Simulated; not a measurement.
# CoNb2B2, r2SCAN: a self-consistent calculation at fixed positions

Program: an electronic-structure code (development build), plane waves with its own PAW datasets. The cell is a known structure type with other elements put in, at an estimated volume. It was generated, and needn't be a real material.

## Input

Lengths are in Å, energies in eV and positions fractional. Keys for the starting density, mixing and convergence are left out.

```yaml
crystal:
  lattice:
    - [0.0, 0.0, 3.237269]
    - [3.604608, -2.32529, 1.618634]
    - [3.604608, 2.32529, -1.618634]
  atoms:
    - { symbol: Co, position: [0.0, 0.0, 0.0] }
    - { symbol: Nb, position: [0.5, 0.705, 0.705] }
    - { symbol: Nb, position: [0.5, 0.295, 0.295] }
    - { symbol: B, position: [0.8, 0.7, 0.3] }
    - { symbol: B, position: [0.2, 0.3, 0.7] }
kpoints:
  mp_grid: { grid: [7, 5, 5], shift: [0.5, 0.5, 0.5] }
magnetization:
  spin_polarized: true
  magnetic_field: 326.42
scf:
  occupations: { method: methfessel_paxton, width: 0.0798 }
hamiltonian:
  pseudopotentials: { kind: paw }
  xc: r2scan
basis:
  ecutwfc: 500
```

## Result

- Free energy: -14575.0696 eV per cell, -2915.0139 eV per atom (its zero depends on the PAW datasets)
- Energy extrapolated to zero smearing: -14575.0697 eV per cell
- Valence electrons: 49
- k-points at the start of the run: 54
- Spin: collinear
- Total spin moment of the cell: about 0.8 μB

Electrons near each atom are the smooth valence density's integral over a sphere (radii in Å: Co 1.39, Nb 1.40, B 1.15). The spheres may overlap, only waves up to 11 Å⁻¹ are summed, and the values aren't ionic charges. The spin moments are the program's own, from other spheres that don't overlap.

| Atom | Electrons | Spin moment, μB |
|---|---|---|
| Co 1 | 17.42 | 0.63 |
| Nb 2 | 11.69 | 0.06 |
| Nb 3 | 11.69 | 0.06 |
| B 4 | 3.17 | -0.02 |
| B 5 | 3.17 | -0.02 |

Long-wave Fourier components of the smooth valence density, as its integral over the cell times exp(-iG·r), in electrons:

| h k l | d, Å | Re | Im |
|---|---|---|---|
| 0 0 1 | 3.908 | 8.09 | 0.00 |
| 0 1 0 | 3.908 | 8.09 | 0.00 |
| 0 1 1 | 3.605 | 3.51 | 0.00 |
| 1 0 -1 | 2.953 | 13.5 | 0.00 |
| 1 1 0 | 2.953 | 13.5 | 0.00 |
| 1 1 -1 | 2.657 | 0.88 | 0.00 |
| 1 0 0 | 2.657 | 0.88 | 0.00 |
| 0 1 -1 | 2.325 | 19.0 | 0.00 |
| 1 0 -2 | 2.139 | 17.5 | 0.00 |
| 1 1 1 | 2.139 | 17.5 | 0.00 |
| 1 2 0 | 2.139 | 17.5 | 0.00 |
| 1 -1 -1 | 2.139 | 17.5 | 0.00 |
| 0 1 2 | 2.135 | 15.9 | 0.00 |
| 0 2 1 | 2.135 | 15.9 | 0.00 |

This state isn't known to be the ground state.
